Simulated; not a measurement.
# DyPb3, HSE06: a self-consistent calculation at fixed positions

Program: an electronic-structure code (development build), plane waves with its own PAW datasets. The cell matches entry 1524912 of the Crystallography Open Database, at 0.987 times its volume per atom.

## Input

Lengths are in Å, energies in eV and positions fractional. Keys for the starting density, mixing and convergence are left out.

```yaml
crystal:
  lattice:
    - [4.78443, 0.0, 0.0]
    - [0.0, 4.78443, 0.0]
    - [0.0, 0.0, 4.78443]
  atoms:
    - { symbol: Dy, position: [0.0, 0.0, 0.0] }
    - { symbol: Pb, position: [0.0, 0.5, 0.5] }
    - { symbol: Pb, position: [0.5, 0.0, 0.5] }
    - { symbol: Pb, position: [0.5, 0.5, 0.0] }
kpoints:
  mp_grid: { grid: [2, 2, 2], shift: [0, 0, 0] }
magnetization:
  spin_polarized: false
scf:
  occupations: { method: gaussian, width: 0.144 }
hamiltonian:
  pseudopotentials: { kind: paw }
  xc: hse06
basis:
  ecutwfc: 420
```

## Result

The hybrid ran on the mesh above. Its free energy and density were then corrected to a 4×4×4 mesh, by adding the change that a PBE run showed between the two meshes.

- Free energy: -46331.9010 eV per cell, -11582.9752 eV per atom (its zero depends on the PAW datasets)
- Valence electrons: 62
- Spin: not polarised

Electrons near each atom are the smooth valence density's integral over a sphere (radii in Å: Dy 1.40, Pb 1.40). The spheres may overlap, only waves up to 11 Å⁻¹ are summed, and the values aren't ionic charges.

| Atom | Electrons |
|---|---|
| Dy 1 | 17.94 |
| Pb 2 | 12.05 |
| Pb 3 | 12.05 |
| Pb 4 | 12.08 |

Long-wave Fourier components of the smooth valence density, as its integral over the cell times exp(-iG·r), in electrons:

| h k l | d, Å | Re | Im |
|---|---|---|---|
| 0 0 1 | 4.784 | 5.61 | 0.00 |
| 0 1 0 | 4.784 | 5.56 | 0.00 |
| 1 0 0 | 4.784 | 5.56 | 0.00 |
| 0 1 1 | 3.383 | 5.28 | 0.00 |
| 0 1 -1 | 3.383 | 5.28 | 0.00 |
| 1 0 1 | 3.383 | 5.28 | 0.00 |
| 1 0 -1 | 3.383 | 5.28 | 0.00 |
| 1 1 0 | 3.383 | 5.25 | 0.00 |
| 1 -1 0 | 3.383 | 5.36 | 0.00 |
| 1 1 1 | 2.762 | 32.4 | 0.00 |
| 1 1 -1 | 2.762 | 32.4 | 0.00 |
| 1 -1 1 | 2.762 | 32.5 | 0.00 |
| 1 -1 -1 | 2.762 | 32.5 | 0.00 |
| 0 0 2 | 2.392 | 27.5 | 0.00 |

A later search on this cell and these settings reached a lower state, so the state above isn't the ground state.
